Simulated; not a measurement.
# Ba3In2Br2O5, PBE: a self-consistent calculation at fixed positions

Program: an electronic-structure code (development build), plane waves with its own PAW datasets. The cell is strained, with displaced atoms. It was generated, and needn't be a real material.

## Input

Lengths are in Å, energies in eV and positions fractional. Keys for the starting density, mixing and convergence are left out.

```yaml
crystal:
  lattice:
    - [0.011993, 4.259407, -0.007041]
    - [4.276439, 0.011993, 0.012985]
    - [2.10476, 2.157095, -12.955053]
  atoms:
    - { symbol: Ba, position: [0.50517, 0.482531, 0.99636] }
    - { symbol: Ba, position: [0.353645, 0.346667, 0.30301] }
    - { symbol: Ba, position: [0.659894, 0.654603, 0.697441] }
    - { symbol: In, position: [0.095951, 0.092294, 0.837252] }
    - { symbol: In, position: [0.90378, 0.938068, 0.149278] }
    - { symbol: Br, position: [0.188176, 0.181459, 0.60331] }
    - { symbol: Br, position: [0.787366, 0.788576, 0.414039] }
    - { symbol: O, position: [0.589204, 0.089033, 0.820295] }
    - { symbol: O, position: [0.113154, 0.588645, 0.817324] }
    - { symbol: O, position: [0.400801, 0.923479, 0.18096] }
    - { symbol: O, position: [0.897035, 0.404834, 0.179878] }
    - { symbol: O, position: [0.020044, 0.00048, 0.003306] }
kpoints:
  mp_grid: { grid: [4, 4, 2], shift: [0.5, 0.5, 0.0] }
magnetization:
  spin_polarized: false
scf:
  occupations: { method: fermi_dirac }
  lower_state_search: "off"
hamiltonian:
  pseudopotentials: { kind: paw }
  xc: pbe
basis:
  ecutwfc: 420
```

## Result

- Free energy: -37460.2139 eV per cell, -3121.6845 eV per atom (its zero depends on the PAW datasets)
- Energy extrapolated to zero smearing: -37460.2139 eV per cell
- Valence electrons: 100
- k-points at the start of the run: 16
- Spin: not polarised

Electrons near each atom are the smooth valence density's integral over a sphere (radii in Å: Ba 1.40, In 1.40, Br 1.40, O 0.95). The spheres may overlap, only waves up to 11 Å⁻¹ are summed, and the values aren't ionic charges.

| Atom | Electrons |
|---|---|
| Ba 1 | 7.33 |
| Ba 2 | 7.42 |
| Ba 3 | 7.45 |
| In 4 | 11.67 |
| In 5 | 11.89 |
| Br 6 | 6.15 |
| Br 7 | 6.12 |
| O 8 | 5.67 |
| O 9 | 5.67 |
| O 10 | 5.65 |
| O 11 | 5.65 |
| O 12 | 5.73 |

Long-wave Fourier components of the smooth valence density, as its integral over the cell times exp(-iG·r), in electrons:

| h k l | d, Å | Re | Im |
|---|---|---|---|
| 0 0 1 | 12.958 | 22.0 | 1.28 |
| 0 0 2 | 6.479 | -17.7 | -1.13 |
| 0 0 3 | 4.319 | -16.9 | -2.87 |
| 0 1 0 | 4.223 | 13.5 | -2.42 |
| 0 1 1 | 4.215 | 11.8 | -2.28 |
| 1 0 1 | 4.205 | 13.7 | -0.13 |
| 1 0 0 | 4.201 | 11.2 | -0.51 |
| 0 1 -1 | 3.842 | 5.84 | -1.59 |
| 1 0 2 | 3.825 | 7.89 | -0.80 |
| 0 1 2 | 3.823 | 4.81 | -0.83 |
| 1 0 -1 | 3.815 | 2.18 | -1.38 |
| 0 1 -2 | 3.308 | -4.93 | 3.88 |
| 1 0 3 | 3.296 | -3.58 | -2.86 |
| 0 1 3 | 3.289 | -5.15 | -0.99 |

This state isn't known to be the ground state.
